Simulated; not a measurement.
# SBeN4, HSE06: a self-consistent calculation at fixed positions

Program: an electronic-structure code (development build), plane waves with its own PAW datasets. The cell is a known structure type with other elements put in, then strained and with its atoms displaced. It was generated, and needn't be a real material.

## Input

Lengths are in Å, energies in eV and positions fractional. Keys for the starting density, mixing and convergence are left out.

```yaml
crystal:
  lattice:
    - [-0.001283, 4.394834, 0.000295]
    - [4.391454, -0.001283, 0.000348]
    - [2.194818, 2.196549, -3.375578]
  atoms:
    - { symbol: S, position: [0.022487, 0.97062, 0.983641] }
    - { symbol: Be, position: [0.733534, 0.235345, 0.504231] }
    - { symbol: "N", position: [0.384517, 0.019929, 0.717578] }
    - { symbol: "N", position: [0.971244, 0.104108, 0.255015] }
    - { symbol: "N", position: [0.90165, 0.255376, 0.741951] }
    - { symbol: "N", position: [0.756392, 0.644593, 0.273152] }
kpoints:
  mp_grid: { grid: [3, 3, 4], shift: [0, 0, 0] }
magnetization:
  spin_polarized: false
scf:
  occupations: { method: cold, width: 0.0108 }
hamiltonian:
  pseudopotentials: { kind: paw }
  xc: hse06
basis:
  ecutwfc: 420
```

## Result

The hybrid ran on the mesh above. Its free energy and density were then corrected to a 5×5×5 mesh, by adding the change that a PBE run showed between the two meshes.

- Free energy: -2519.8383 eV per cell, -419.9730 eV per atom (its zero depends on the PAW datasets)
- Valence electrons: 28
- k-points at the start of the run: 19
- Spin: not polarised

Electrons near each atom are the smooth valence density's integral over a sphere (radii in Å: S 1.32, Be 1.31, N 1.02). The spheres may overlap, only waves up to 11 Å⁻¹ are summed, and the values aren't ionic charges.

| Atom | Electrons |
|---|---|
| S 1 | 10.07 |
| Be 2 | 6.09 |
| N 3 | 5.52 |
| N 4 | 5.07 |
| N 5 | 5.05 |
| N 6 | 5.44 |

Long-wave Fourier components of the smooth valence density, as its integral over the cell times exp(-iG·r), in electrons:

| h k l | d, Å | Re | Im |
|---|---|---|---|
| 1 0 0 | 3.683 | 7.13 | 4.60 |
| 1 0 1 | 3.683 | 8.46 | -4.81 |
| 0 1 0 | 3.682 | 7.63 | -3.85 |
| 0 1 1 | 3.681 | 7.52 | 4.71 |
| 0 0 1 | 3.376 | 0.36 | 0.34 |
| 1 -1 0 | 3.107 | 2.20 | -0.48 |
| 1 1 1 | 3.106 | 3.81 | -0.10 |
| 1 -1 1 | 2.286 | 1.97 | -6.71 |
| 1 -1 -1 | 2.286 | 1.62 | 6.87 |
| 1 1 0 | 2.286 | 1.08 | -6.18 |
| 1 1 2 | 2.285 | 1.89 | 6.69 |
| 2 0 1 | 2.197 | -1.99 | 0.49 |
| 0 2 1 | 2.196 | -3.16 | 1.16 |
| 1 0 -1 | 2.003 | -1.64 | 1.55 |

This state isn't known to be the ground state.
